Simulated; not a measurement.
# O8Zn2Ag4Ge2, PBE: a self-consistent calculation at fixed positions

Program: an electronic-structure code (development build), plane waves with its own PAW datasets. The cell is a slab in vacuum. It was generated, and needn't be a real material.

## Input

Lengths are in Å, energies in eV and positions fractional. Keys for the starting density, mixing and convergence are left out.

```yaml
crystal:
  lattice:
    - [7.067007, 0.0, 0.0]
    - [0.008514, -5.496941, 0.0]
    - [0.0, 0.0, 14.095587]
  atoms:
    - { symbol: O, position: [0.260755, 0.340425, 0.303162] }
    - { symbol: O, position: [0.75909, 0.834383, 0.087773] }
    - { symbol: Zn, position: [0.010728, 0.006465, 0.075802] }
    - { symbol: Zn, position: [0.499399, 0.51464, 0.32325] }
    - { symbol: O, position: [0.728988, 0.429889, 0.253078] }
    - { symbol: O, position: [0.235513, 0.936995, 0.142674] }
    - { symbol: O, position: [0.543794, 0.373624, 0.042868] }
    - { symbol: O, position: [0.029882, 0.884286, 0.351216] }
    - { symbol: Ag, position: [0.752923, 0.010199, 0.272874] }
    - { symbol: Ag, position: [0.236934, 0.485924, 0.122722] }
    - { symbol: Ge, position: [0.273354, 0.997646, 0.271868] }
    - { symbol: Ge, position: [0.769879, 0.487034, 0.130423] }
    - { symbol: O, position: [0.924494, 0.344851, 0.068435] }
    - { symbol: O, position: [0.438475, 0.844743, 0.330251] }
    - { symbol: Ag, position: [0.50504, 0.024623, 0.077005] }
    - { symbol: Ag, position: [0.991275, 0.505593, 0.316686] }
kpoints:
  mp_grid: { grid: [3, 4, 1], shift: [0.0, 0.5, 0.0] }
magnetization:
  spin_polarized: false
scf:
  occupations: { method: fermi_dirac }
  lower_state_search: "off"
hamiltonian:
  pseudopotentials: { kind: paw }
  xc: pbe
basis:
  ecutwfc: 420
```

## Result

- Free energy: -50118.6746 eV per cell, -3132.4172 eV per atom (its zero depends on the PAW datasets)
- Energy extrapolated to zero smearing: -50118.6293 eV per cell
- Valence electrons: 176
- k-points at the start of the run: 6
- Spin: not polarised

Electrons near each atom are the smooth valence density's integral over a sphere (radii in Å: O 0.95, Zn 1.40, Ag 1.40, Ge 1.40). The spheres may overlap, only waves up to 11 Å⁻¹ are summed, and the values aren't ionic charges.

| Atom | Electrons |
|---|---|
| O 1 | 5.62 |
| O 2 | 5.59 |
| Zn 3 | 11.53 |
| Zn 4 | 11.64 |
| O 5 | 5.73 |
| O 6 | 5.67 |
| O 7 | 5.50 |
| O 8 | 5.46 |
| Ag 9 | 17.88 |
| Ag 10 | 17.83 |
| Ge 11 | 14.07 |
| Ge 12 | 14.46 |
| O 13 | 5.83 |
| O 14 | 5.80 |
| Ag 15 | 18.25 |
| Ag 16 | 18.16 |

Long-wave Fourier components of the smooth valence density, as its integral over the cell times exp(-iG·r), in electrons:

| h k l | d, Å | Re | Im |
|---|---|---|---|
| 0 0 1 | 14.096 | 43.6 | -130 |
| 1 0 0 | 7.067 | 1.09 | 1.78 |
| 0 0 2 | 7.048 | -36.3 | -27.2 |
| 1 0 1 | 6.317 | -6.34 | 0.01 |
| 1 0 -1 | 6.317 | -6.63 | 7.36 |
| 0 1 0 | 5.497 | 0.12 | -5.12 |
| 0 1 1 | 5.121 | 5.54 | -7.83 |
| 0 1 -1 | 5.121 | 7.72 | -12.7 |
| 1 0 2 | 4.990 | -4.36 | 5.26 |
| 1 0 -2 | 4.990 | -7.27 | -3.99 |
| 0 0 3 | 4.699 | 35.0 | -22.8 |
| 1 1 0 | 4.342 | -10.3 | 0.91 |
| 1 -1 0 | 4.336 | -12.9 | -2.20 |
| 0 1 2 | 4.335 | -4.42 | -8.15 |

This state isn't known to be the ground state.
